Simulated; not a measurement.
# PtCdN6C6, PBE: a self-consistent calculation at fixed positions

Program: an electronic-structure code (development build), plane waves with its own PAW datasets. The cell is strained, with displaced atoms. It was generated, and needn't be a real material.

## Input

Lengths are in Å, energies in eV and positions fractional. Keys for the starting density, mixing and convergence are left out.

```yaml
crystal:
  lattice:
    - [-0.18952697, 5.15611384, 5.4207652]
    - [5.15150512, -0.08587874, 5.31711696]
    - [5.19258111, 5.09354159, -0.12695473]
  atoms:
    - { symbol: Pt, position: [0.00310332, 0.99458127, 0.99624056] }
    - { symbol: Cd, position: [0.50194242, 0.5055369, 0.5011913] }
    - { symbol: "N", position: [0.2865365, 0.27696954, 0.71794983] }
    - { symbol: "N", position: [0.70704706, 0.72288346, 0.28334013] }
    - { symbol: "N", position: [0.71856466, 0.28400078, 0.27663117] }
    - { symbol: "N", position: [0.28307065, 0.71228786, 0.72094107] }
    - { symbol: "N", position: [0.2895902, 0.72128893, 0.27566963] }
    - { symbol: "N", position: [0.71386557, 0.28424025, 0.71669771] }
    - { symbol: C, position: [0.19280124, 0.1905289, 0.80914057] }
    - { symbol: C, position: [0.82581547, 0.81667915, 0.18023335] }
    - { symbol: C, position: [0.81267416, 0.17897183, 0.18790908] }
    - { symbol: C, position: [0.17460609, 0.81626555, 0.82416203] }
    - { symbol: C, position: [0.18502427, 0.81815226, 0.17952481] }
    - { symbol: C, position: [0.81447379, 0.18671658, 0.80853947] }
kpoints:
  mp_grid: { grid: [3, 3, 3], shift: [0.0, 0.0, 0.0] }
magnetization:
  spin_polarized: false
scf:
  occupations: { method: fermi_dirac }
  lower_state_search: "off"
hamiltonian:
  pseudopotentials: { kind: paw }
  xc: pbe
basis:
  ecutwfc: 420
```

## Result

- Free energy: -24573.6944 eV per cell, -1755.2639 eV per atom (its zero depends on the PAW datasets)
- Energy extrapolated to zero smearing: -24573.6944 eV per cell
- Valence electrons: 92
- k-points at the start of the run: 14
- Spin: not polarised

Electrons near each atom are the smooth valence density's integral over a sphere (radii in Å: Pt 1.40, Cd 1.40, N 1.02, C 1.06). The spheres may overlap, only waves up to 11 Å⁻¹ are summed, and the values aren't ionic charges.

| Atom | Electrons |
|---|---|
| Pt 1 | 18.32 |
| Cd 2 | 18.75 |
| N 3 | 5.81 |
| N 4 | 5.31 |
| N 5 | 5.70 |
| N 6 | 5.51 |
| N 7 | 5.66 |
| N 8 | 5.80 |
| C 9 | 5.42 |
| C 10 | 4.75 |
| C 11 | 5.33 |
| C 12 | 5.16 |
| C 13 | 5.35 |
| C 14 | 5.48 |

Long-wave Fourier components of the smooth valence density, as its integral over the cell times exp(-iG·r), in electrons:

| h k l | d, Å | Re | Im |
|---|---|---|---|
| 1 0 0 | 6.239 | -0.12 | -0.17 |
| 0 0 1 | 6.136 | 0.88 | 0.56 |
| 0 1 0 | 6.084 | 0.63 | 1.04 |
| 1 1 1 | 5.949 | 0.15 | 1.43 |
| 1 1 0 | 5.428 | 50.8 | -0.33 |
| 0 1 1 | 5.262 | 50.4 | 0.32 |
| 1 0 1 | 5.166 | 50.1 | -0.52 |
| 1 0 -1 | 3.862 | 19.9 | -1.12 |
| 0 1 -1 | 3.752 | 19.1 | 0.71 |
| 1 -1 0 | 3.740 | 19.6 | -0.45 |
| 2 1 1 | 3.732 | 19.6 | -0.26 |
| 1 2 1 | 3.699 | 19.3 | -0.72 |
| 1 1 2 | 3.635 | 18.9 | -0.58 |
| 2 1 0 | 3.293 | -1.95 | 1.97 |

This state isn't known to be the ground state.
